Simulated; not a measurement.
# Cu2La2Sb4, r2SCAN: a self-consistent calculation at fixed positions

Program: an electronic-structure code (development build), plane waves with its own PAW datasets. The cell is a known structure type with other elements put in, then strained and with its atoms displaced. It was generated, and needn't be a real material.

## Input

Lengths are in Å, energies in eV and positions fractional. Keys for the starting density, mixing and convergence are left out.

```yaml
crystal:
  lattice:
    - [4.205544, 0.035549, 0.058765]
    - [0.035549, 4.294007, -0.052418]
    - [0.145422, -0.129715, 10.504082]
  atoms:
    - { symbol: Cu, position: [0.738184, 0.269572, 0.001361] }
    - { symbol: Cu, position: [0.302954, 0.701796, 0.983607] }
    - { symbol: La, position: [0.270891, 0.313311, 0.758888] }
    - { symbol: La, position: [0.685322, 0.747445, 0.231964] }
    - { symbol: Sb, position: [0.232036, 0.233376, 0.350358] }
    - { symbol: Sb, position: [0.715352, 0.759461, 0.681803] }
    - { symbol: Sb, position: [0.705558, 0.297904, 0.489607] }
    - { symbol: Sb, position: [0.288311, 0.780787, 0.502591] }
kpoints:
  mp_grid: { grid: [4, 4, 2], shift: [0.5, 0.5, 0.0] }
magnetization:
  spin_polarized: false
scf:
  occupations: { method: methfessel_paxton, width: 0.0213 }
  lower_state_search: "off"
hamiltonian:
  pseudopotentials: { kind: paw }
  xc: r2scan
basis:
  ecutwfc: 500
```

## Result

- Free energy: -51782.1973 eV per cell, -6472.7747 eV per atom (its zero depends on the PAW datasets)
- Energy extrapolated to zero smearing: -51782.1974 eV per cell
- Valence electrons: 120
- k-points at the start of the run: 16
- Spin: not polarised

Electrons near each atom are the smooth valence density's integral over a sphere (radii in Å: Cu 1.40, La 1.40, Sb 1.40). The spheres may overlap, only waves up to 11 Å⁻¹ are summed, and the values aren't ionic charges.

| Atom | Electrons |
|---|---|
| Cu 1 | 18.23 |
| Cu 2 | 18.26 |
| La 3 | 8.34 |
| La 4 | 8.27 |
| Sb 5 | 13.65 |
| Sb 6 | 13.50 |
| Sb 7 | 13.62 |
| Sb 8 | 13.58 |

Long-wave Fourier components of the smooth valence density, as the integral over the cell of the density times exp(-iG·r), in electrons:

| h k l | d, Å | Re | Im |
|---|---|---|---|
| 0 0 1 | 10.499 | -4.00 | 2.58 |
| 0 0 2 | 5.249 | 31.9 | 6.01 |
| 0 1 0 | 4.293 | -8.93 | 0.23 |
| 1 0 0 | 4.204 | -16.9 | 0.12 |
| 0 1 -1 | 4.008 | 3.12 | 3.97 |
| 1 0 1 | 3.941 | -5.62 | 1.26 |
| 0 1 1 | 3.939 | -16.7 | -1.58 |
| 1 0 -1 | 3.865 | 3.76 | 5.18 |
| 0 0 3 | 3.499 | 27.4 | -3.45 |
| 0 1 -2 | 3.364 | -22.3 | -3.26 |
| 1 0 2 | 3.327 | 11.9 | -0.26 |
| 0 1 2 | 3.283 | 9.70 | -5.17 |
| 1 0 -2 | 3.237 | -26.4 | -3.44 |
| 1 1 0 | 3.030 | 21.6 | -8.09 |

This state isn't known to be the ground state.
